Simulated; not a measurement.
# Se4InZr, r2SCAN: a self-consistent calculation at fixed positions

Program: an electronic-structure code (development build), plane waves with its own PAW datasets. The cell is a known structure type with other elements put in, at an estimated volume. It was generated, and needn't be a real material.

## Input

Lengths are in Å, energies in eV and positions fractional. Keys for the starting density, mixing and convergence are left out.

```yaml
crystal:
  lattice:
    - [6.320524, 0.0, 0.0]
    - [0.0, 3.80164, 0.0]
    - [0.0, 0.0, 6.424139]
  atoms:
    - { symbol: Se, position: [0.25, 0.0, 0.33] }
    - { symbol: Se, position: [0.75, 0.0, 0.67] }
    - { symbol: In, position: [0.0, 0.0, 0.0] }
    - { symbol: Se, position: [0.25, 0.5, 0.83] }
    - { symbol: Se, position: [0.75, 0.5, 0.17] }
    - { symbol: Zr, position: [0.0, 0.5, 0.5] }
kpoints:
  mp_grid: { grid: [3, 5, 3], shift: [0.5, 0.5, 0.0] }
magnetization:
  spin_polarized: false
scf:
  occupations: { method: fermi_dirac }
  lower_state_search: "off"
hamiltonian:
  pseudopotentials: { kind: paw }
  xc: r2scan
basis:
  ecutwfc: 500
```

## Result

- Free energy: -31724.6446 eV per cell, -5287.4408 eV per atom (its zero depends on the PAW datasets)
- Energy extrapolated to zero smearing: -31724.5684 eV per cell
- Valence electrons: 89
- k-points at the start of the run: 15
- Spin: not polarised

Electrons near each atom are the smooth valence density's integral over a sphere (radii in Å: Se 1.40, In 1.40, Zr 1.40). The spheres may overlap, only waves up to 11 Å⁻¹ are summed, and the values aren't ionic charges.

| Atom | Electrons |
|---|---|
| Se 1 | 15.11 |
| Se 2 | 15.11 |
| In 3 | 11.48 |
| Se 4 | 15.08 |
| Se 5 | 15.08 |
| Zr 6 | 9.93 |

Long-wave Fourier components of the smooth valence density, as its integral over the cell times exp(-iG·r), in electrons:

| h k l | d, Å | Re | Im |
|---|---|---|---|
| 0 0 1 | 6.424 | 1.32 | 0.00 |
| 1 0 0 | 6.321 | 20.9 | 0.00 |
| 1 0 1 | 4.505 | 1.50 | 0.00 |
| 1 0 -1 | 4.505 | 1.48 | 0.00 |
| 0 1 0 | 3.802 | 1.55 | 0.00 |
| 0 1 1 | 3.272 | -7.72 | 0.00 |
| 0 1 -1 | 3.272 | -7.72 | 0.00 |
| 1 1 0 | 3.258 | 1.70 | 0.00 |
| 1 -1 0 | 3.258 | 1.70 | 0.00 |
| 0 0 2 | 3.212 | -10.2 | 0.00 |
| 2 0 0 | 3.160 | -31.0 | 0.00 |
| 1 1 1 | 2.905 | -24.6 | 0.00 |
| 1 1 -1 | 2.905 | 50.3 | 0.00 |
| 1 -1 1 | 2.905 | -24.6 | 0.00 |

This state isn't known to be the ground state.
